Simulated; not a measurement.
# TiCs2Cl6C, r2SCAN +U: a self-consistent calculation at fixed positions

Program: an electronic-structure code (development build), plane waves with its own PAW datasets. The cell is a crystal's, with a point defect. It was generated, and needn't be a real material.

## Input

Lengths are in Å, energies in eV and positions fractional. Keys for the starting density, mixing and convergence are left out.

```yaml
crystal:
  lattice:
    - [0.192974, 4.86878, 5.254475]
    - [5.194305, 0.139939, 5.307511]
    - [5.237324, 4.964835, 0.09692]
  atoms:
    - { symbol: Ti, position: [0.002803, 0.990364, 0.011487], spin: 0.32 }
    - { symbol: Cs, position: [0.259875, 0.226943, 0.241855] }
    - { symbol: Cs, position: [0.743423, 0.76475, 0.748234] }
    - { symbol: Cl, position: [0.759206, 0.226633, 0.242074] }
    - { symbol: Cl, position: [0.22275, 0.767587, 0.23806] }
    - { symbol: Cl, position: [0.214401, 0.773734, 0.780619] }
    - { symbol: Cl, position: [0.777616, 0.209167, 0.775093] }
    - { symbol: Cl, position: [0.236463, 0.23811, 0.762631] }
    - { symbol: Cl, position: [0.765935, 0.767791, 0.23201] }
    - { symbol: C, position: [0.522965, 0.518369, 0.495532] }
kpoints:
  mp_grid: { grid: [3, 3, 3], shift: [0.5, 0.0, 0.0] }
magnetization:
  spin_polarized: true
scf:
  occupations: { method: fermi_dirac }
  lower_state_search: "off"
hamiltonian:
  pseudopotentials: { kind: paw }
  xc: r2scan
  hubbard:
    projectors: all-electron-ortho-atomic
    sites: [{ species: Ti, l: d, u: 3.71, j: 1.0 }]
total_charge: 2
basis:
  ecutwfc: 500
```

## Result

- Free energy: -20645.6198 eV per cell, -2064.5620 eV per atom (its zero depends on the PAW datasets)
- Valence electrons: 74
- Spin: collinear
- Total spin moment of the cell: about 0.0 μB

Electrons near each atom are the smooth valence density's integral over a sphere (radii in Å: Ti 1.40, Cs 1.40, Cl 1.28, C 1.06). The spheres may overlap, only waves up to 11 Å⁻¹ are summed, and the values aren't ionic charges. The spin moments are the program's own, from other spheres that don't overlap.

| Atom | Electrons | Spin moment, μB |
|---|---|---|
| Ti 1 | 10.98 | 0.01 |
| Cs 2 | 6.65 | 0.00 |
| Cs 3 | 6.65 | 0.00 |
| Cl 4 | 6.13 | -0.03 |
| Cl 5 | 6.21 | -0.01 |
| Cl 6 | 6.16 | -0.02 |
| Cl 7 | 6.16 | -0.02 |
| Cl 8 | 6.10 | -0.02 |
| Cl 9 | 6.11 | -0.02 |
| C 10 | 2.61 | 0.14 |

Eigenvalues of the Hubbard occupation matrices (spin up; spin down):

- Ti 1 3d: 0.14 0.17 0.17 0.32 0.36; 0.14 0.17 0.17 0.31 0.35

Long-wave Fourier components of the smooth valence density, as its integral over the cell times exp(-iG·r), in electrons:

| h k l | d, Å | Re | Im |
|---|---|---|---|
| 1 1 1 | 6.006 | 9.64 | 0.32 |
| 0 0 1 | 5.863 | 11.0 | -0.89 |
| 0 1 0 | 5.780 | 13.2 | 1.04 |
| 1 0 0 | 5.708 | 10.8 | 0.35 |
| 1 1 0 | 5.231 | 11.5 | 1.45 |
| 0 1 1 | 5.113 | 12.0 | 0.07 |
| 1 0 1 | 4.843 | 11.9 | -0.76 |
| 1 2 1 | 3.710 | 10.0 | 1.13 |
| 1 0 -1 | 3.605 | 10.2 | -1.04 |
| 1 1 2 | 3.602 | 10.1 | 0.01 |
| 2 1 1 | 3.567 | 9.94 | -0.26 |
| 0 1 -1 | 3.540 | 10.0 | 0.67 |
| 1 -1 0 | 3.436 | 10.1 | -0.98 |
| 2 2 1 | 3.171 | 6.28 | 1.35 |

This state isn't known to be the ground state.
